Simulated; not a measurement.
# Sb6Pd8Na2, a composed functional: a self-consistent calculation at fixed positions

Program: an electronic-structure code (development build), plane waves with its own PAW datasets. The cell is a known structure type with other elements put in, at an estimated volume. It was generated, and needn't be a real material.

## Input

Lengths are in Å, energies in eV and positions fractional. Keys for the starting density, mixing and convergence are left out.

```yaml
crystal:
  lattice:
    - [4.484996, 0.0, 0.0]
    - [2.242493, 3.884124, 0.0]
    - [0.0, 0.0, 23.675277]
  atoms:
    - { symbol: Sb, position: [0.66666, 0.66667, 0.75] }
    - { symbol: Sb, position: [0.33333, 0.33333, 0.25] }
    - { symbol: Sb, position: [0.66666, 0.66667, 0.0858] }
    - { symbol: Sb, position: [0.33333, 0.33333, 0.5858] }
    - { symbol: Sb, position: [0.66666, 0.66667, 0.4142] }
    - { symbol: Sb, position: [0.33333, 0.33334, 0.9142] }
    - { symbol: Pd, position: [0.66666, 0.66667, 0.61404] }
    - { symbol: Pd, position: [0.33333, 0.33333, 0.11404] }
    - { symbol: Pd, position: [0.66666, 0.66667, 0.88596] }
    - { symbol: Pd, position: [0.33333, 0.33334, 0.38596] }
    - { symbol: Pd, position: [0.66666, 0.66667, 0.19542] }
    - { symbol: Pd, position: [0.33333, 0.33333, 0.69542] }
    - { symbol: Pd, position: [0.66666, 0.66667, 0.30458] }
    - { symbol: Pd, position: [0.33333, 0.33334, 0.80458] }
    - { symbol: Na, position: [0.0, 0.0, 0.0] }
    - { symbol: Na, position: [0.0, 0.0, 0.5] }
kpoints:
  mp_grid: { grid: [5, 5, 1], shift: [0.0, 0.0, 0.0] }
magnetization:
  spin_polarized: false
scf:
  occupations: { method: fermi_dirac, width: 0.1209 }
  lower_state_search: "off"
hamiltonian:
  pseudopotentials: { kind: paw }
  xc: { exchange: { slater: 0.19, b88: 0.81 }, correlation: lda }
basis:
  ecutwfc: 420
```

## Result

- Free energy: -98150.2620 eV per cell, -6134.3914 eV per atom (its zero depends on the PAW datasets)
- Energy extrapolated to zero smearing: -98150.0082 eV per cell
- Valence electrons: 252
- k-points at the start of the run: 5
- Spin: not polarised

Electrons near each atom are the smooth valence density's integral over a sphere (radii in Å: Sb 1.40, Pd 1.40, Na 1.40). The spheres may overlap, only waves up to 11 Å⁻¹ are summed, and the values aren't ionic charges.

| Atom | Electrons |
|---|---|
| Sb 1 | 12.96 |
| Sb 2 | 12.96 |
| Sb 3 | 13.21 |
| Sb 4 | 13.21 |
| Sb 5 | 13.21 |
| Sb 6 | 13.21 |
| Pd 7 | 17.22 |
| Pd 8 | 17.22 |
| Pd 9 | 17.22 |
| Pd 10 | 17.22 |
| Pd 11 | 17.26 |
| Pd 12 | 17.26 |
| Pd 13 | 17.26 |
| Pd 14 | 17.26 |
| Na 15 | 8.21 |
| Na 16 | 8.21 |

Long-wave Fourier components of the smooth valence density, as its integral over the cell times exp(-iG·r), in electrons:

| h k l | d, Å | Re | Im |
|---|---|---|---|
| 0 0 2 | 11.838 | -28.6 | 0.00 |
| 0 0 4 | 5.919 | -35.6 | 0.00 |
| 0 0 6 | 3.946 | -45.9 | 0.00 |
| 0 1 0 | 3.884 | -72.4 | 0.00 |
| 1 0 0 | 3.884 | -72.4 | 0.00 |
| 1 1 0 | 3.884 | -72.4 | 0.00 |
| 0 1 1 | 3.833 | 14.1 | 0.00 |
| 0 1 -1 | 3.833 | -14.1 | 0.00 |
| 1 0 1 | 3.833 | 14.1 | 0.00 |
| 1 0 -1 | 3.833 | -14.1 | 0.00 |
| 1 1 1 | 3.833 | -14.1 | 0.00 |
| 1 1 -1 | 3.833 | 14.1 | 0.00 |
| 0 1 2 | 3.691 | 31.7 | 0.00 |
| 0 1 -2 | 3.691 | 31.7 | 0.00 |

This state isn't known to be the ground state.
